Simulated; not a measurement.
# SnPtGd, ωPBEh: a self-consistent calculation at fixed positions

Program: an electronic-structure code (development build), plane waves with its own PAW datasets. The cell is a known structure type with other elements put in, at an estimated volume. It was generated, and needn't be a real material.

## Input

Lengths are in Å, energies in eV and positions fractional. Keys for the starting density, mixing and convergence are left out.

```yaml
crystal:
  lattice:
    - [0.0, 3.459209, 3.459209]
    - [3.459209, 0.0, 3.459209]
    - [3.459209, 3.459209, 0.0]
  atoms:
    - { symbol: Sn, position: [0.0, 0.0, 0.0] }
    - { symbol: Pt, position: [0.25, 0.25, 0.25] }
    - { symbol: Gd, position: [0.5, 0.5, 0.5], spin: 7.0 }
kpoints:
  mp_grid: { grid: [3, 3, 3], shift: [0, 0, 0] }
magnetization:
  spin_polarized: true
scf:
  occupations: { method: fermi_dirac }
hamiltonian:
  pseudopotentials: { kind: paw }
  xc: wpbeh
basis:
  ecutwfc: 420
```

## Result

The hybrid ran on the mesh above. Its free energy and density were then corrected to a 5×5×5 mesh, by adding the change that a PBE run showed between the two meshes.

- Free energy: -27870.5006 eV per cell, -9290.1669 eV per atom (its zero depends on the PAW datasets)
- Valence electrons: 50
- k-points at the start of the run: 4
- Spin: collinear
- Total spin moment of the cell: about 7.6 μB

Electrons near each atom are the smooth valence density's integral over a sphere (radii in Å: Sn 1.40, Pt 1.40, Gd 1.40). The spheres may overlap, only waves up to 11 Å⁻¹ are summed, and the values aren't ionic charges. The spin moments are the program's own, from other spheres that don't overlap.

| Atom | Electrons | Spin moment, μB |
|---|---|---|
| Sn 1 | 12.16 | 0.09 |
| Pt 2 | 16.97 | 0.04 |
| Gd 3 | 15.58 | 7.17 |

Long-wave Fourier components of the smooth valence density, as the integral over the cell of the density times exp(-iG·r), in electrons:

| h k l | d, Å | Re | Im |
|---|---|---|---|
| 0 1 0 | 3.994 | -2.65 | -13.5 |
| 1 0 0 | 3.994 | -2.65 | -13.5 |
| 0 0 1 | 3.994 | -2.65 | -13.5 |
| 1 1 1 | 3.994 | -2.65 | 13.5 |
| 1 1 0 | 3.459 | 8.36 | 0.00 |
| 0 1 1 | 3.459 | 8.36 | 0.00 |
| 1 0 1 | 3.459 | 8.36 | 0.00 |
| 1 -1 0 | 2.446 | 23.7 | 0.00 |
| 0 1 -1 | 2.446 | 23.7 | 0.00 |
| 1 0 -1 | 2.446 | 23.7 | 0.00 |
| 1 2 1 | 2.446 | 23.7 | 0.00 |
| 2 1 1 | 2.446 | 23.7 | 0.00 |
| 1 1 2 | 2.446 | 23.7 | 0.00 |
| 0 2 1 | 2.086 | -1.43 | 6.73 |

This state isn't known to be the ground state. The atoms' spin moments are those before the correction to the finer mesh.
